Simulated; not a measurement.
# Si2Ni4, r2SCAN: a self-consistent calculation at fixed positions

Program: an electronic-structure code (development build), plane waves with its own PAW datasets. The cell is disordered. It was generated, and needn't be a real material.

## Input

Lengths are in Å, energies in eV and positions fractional. Keys for the starting density, mixing and convergence are left out.

```yaml
crystal:
  lattice:
    - [4.80455, -0.089874, -0.185548]
    - [0.490945, 3.635533, 0.480892]
    - [-0.156536, -0.484061, 3.842171]
  atoms:
    - { symbol: Si, position: [0.326853, 0.234612, 0.623025] }
    - { symbol: Si, position: [0.646836, 0.68124, 0.523068] }
    - { symbol: Ni, position: [0.916493, 0.637998, 0.077866] }
    - { symbol: Ni, position: [0.368803, 0.725433, 0.960419] }
    - { symbol: Ni, position: [0.883317, 0.144088, 0.712454] }
    - { symbol: Ni, position: [0.613178, 0.189086, 0.187683] }
kpoints:
  mp_grid: { grid: [4, 5, 5], shift: [0.5, 0.5, 0.5] }
magnetization:
  spin_polarized: false
scf:
  occupations: { method: fermi_dirac }
  lower_state_search: "off"
hamiltonian:
  pseudopotentials: { kind: paw }
  xc: r2scan
basis:
  ecutwfc: 500
```

## Result

- Free energy: -24659.3314 eV per cell, -4109.8886 eV per atom (its zero depends on the PAW datasets)
- Energy extrapolated to zero smearing: -24659.2696 eV per cell
- Valence electrons: 80
- k-points at the start of the run: 50
- Spin: not polarised

Electrons near each atom are the smooth valence density's integral over a sphere (radii in Å: Si 1.40, Ni 1.38). The spheres may overlap, only waves up to 11 Å⁻¹ are summed, and the values aren't ionic charges.

| Atom | Electrons |
|---|---|
| Si 1 | 3.94 |
| Si 2 | 4.41 |
| Ni 3 | 18.07 |
| Ni 4 | 18.32 |
| Ni 5 | 18.36 |
| Ni 6 | 18.58 |

Long-wave Fourier components of the smooth valence density, as its integral over the cell times exp(-iG·r), in electrons:

| h k l | d, Å | Re | Im |
|---|---|---|---|
| 1 0 0 | 4.766 | 0.18 | 17.2 |
| 0 0 1 | 3.864 | 27.0 | -1.07 |
| 0 1 0 | 3.678 | 2.29 | 0.39 |
| 1 0 -1 | 3.121 | -9.67 | -14.0 |
| 1 1 0 | 3.079 | 14.9 | 7.00 |
| 1 0 1 | 2.895 | 1.60 | 8.45 |
| 1 -1 0 | 2.769 | -21.4 | 4.13 |
| 0 1 1 | 2.676 | -8.45 | 25.3 |
| 0 1 -1 | 2.652 | -9.59 | 11.9 |
| 1 1 -1 | 2.459 | -17.5 | -13.5 |
| 2 0 0 | 2.383 | 7.73 | 22.3 |
| 1 1 1 | 2.361 | 14.6 | 17.3 |
| 1 -1 -1 | 2.308 | 10.9 | -14.2 |
| 1 -1 1 | 2.198 | -35.5 | 2.02 |

This state isn't known to be the ground state.
